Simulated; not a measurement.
# S4Gd2, r2SCAN +U: a self-consistent calculation at fixed positions

Program: an electronic-structure code (development build), plane waves with its own PAW datasets. The cell is a crystal's, with a point defect. It was generated, and needn't be a real material. It carries a charge of +2 e.

## Input

Lengths are in Å, energies in eV and positions fractional. Keys for the starting density, mixing and convergence are left out.

```yaml
crystal:
  lattice:
    - [-0.073891, 4.078177, 3.862282]
    - [3.861589, 0.050093, 3.738298]
    - [3.913418, 4.006021, -0.001735]
  atoms:
    - { symbol: S, position: [0.988016, 0.002368, 0.016865] }
    - { symbol: Gd, position: [0.256756, 0.250519, 0.238201] }
    - { symbol: S, position: [0.62285, 0.630456, 0.624121] }
    - { symbol: S, position: [0.123205, 0.61085, 0.641082] }
    - { symbol: Gd, position: [0.634576, 0.608788, 0.128464] }
    - { symbol: S, position: [0.649977, 0.1368, 0.603729] }
kpoints:
  mp_grid: { grid: [4, 4, 4], shift: [0.5, 0.5, 0.5] }
magnetization:
  spin_polarized: false
scf:
  occupations: { method: fermi_dirac }
hamiltonian:
  pseudopotentials: { kind: paw }
  xc: r2scan
  hubbard:
    projectors: all-electron-ortho-atomic
    sites: [{ species: Gd, l: f, u_eff: 6.58 }]
total_charge: 2
basis:
  ecutwfc: 500
```

## Result

- Free energy: -22324.3718 eV per cell, -3720.7286 eV per atom (its zero depends on the PAW datasets)
- Energy extrapolated to zero smearing: -22324.2788 eV per cell
- Valence electrons: 58
- k-points at the start of the run: 32
- Spin: not polarised

Electrons near each atom are the smooth valence density's integral over a sphere (radii in Å: S 1.32, Gd 1.40). The spheres may overlap, only waves up to 11 Å⁻¹ are summed, and the values aren't ionic charges.

| Atom | Electrons |
|---|---|
| S 1 | 4.88 |
| Gd 2 | 15.68 |
| S 3 | 5.00 |
| S 4 | 4.98 |
| Gd 5 | 15.86 |
| S 6 | 5.04 |

Eigenvalues of the Hubbard occupation matrices (for one spin):

- Gd 2 4f: 0.00 0.00 0.00 0.94 0.98 0.98 0.99
- Gd 5 4f: 0.00 0.00 0.01 0.81 0.99 0.99 0.99

Long-wave Fourier components of the smooth valence density, as the integral over the cell of the density times exp(-iG·r), in electrons:

| h k l | d, Å | Re | Im |
|---|---|---|---|
| 1 0 0 | 4.622 | -8.00 | 0.28 |
| 0 0 1 | 4.510 | 5.86 | -15.4 |
| 1 1 1 | 4.504 | -8.82 | 0.95 |
| 0 1 0 | 4.426 | -9.69 | -2.55 |
| 1 0 1 | 4.016 | -7.68 | 8.60 |
| 0 1 1 | 3.923 | -10.4 | 7.71 |
| 1 1 0 | 3.798 | -7.94 | -8.33 |
| 1 -1 0 | 2.813 | 19.8 | -1.35 |
| 2 1 1 | 2.803 | 19.8 | -1.09 |
| 1 1 2 | 2.799 | 4.45 | 0.57 |
| 1 0 -1 | 2.774 | 4.27 | -1.18 |
| 0 1 -1 | 2.717 | 4.35 | -0.99 |
| 1 2 1 | 2.686 | 19.0 | 1.95 |
| 2 0 1 | 2.436 | -1.74 | 6.78 |

This state isn't known to be the ground state. Spin polarisation was switched off, and a magnetic state may lie much lower.
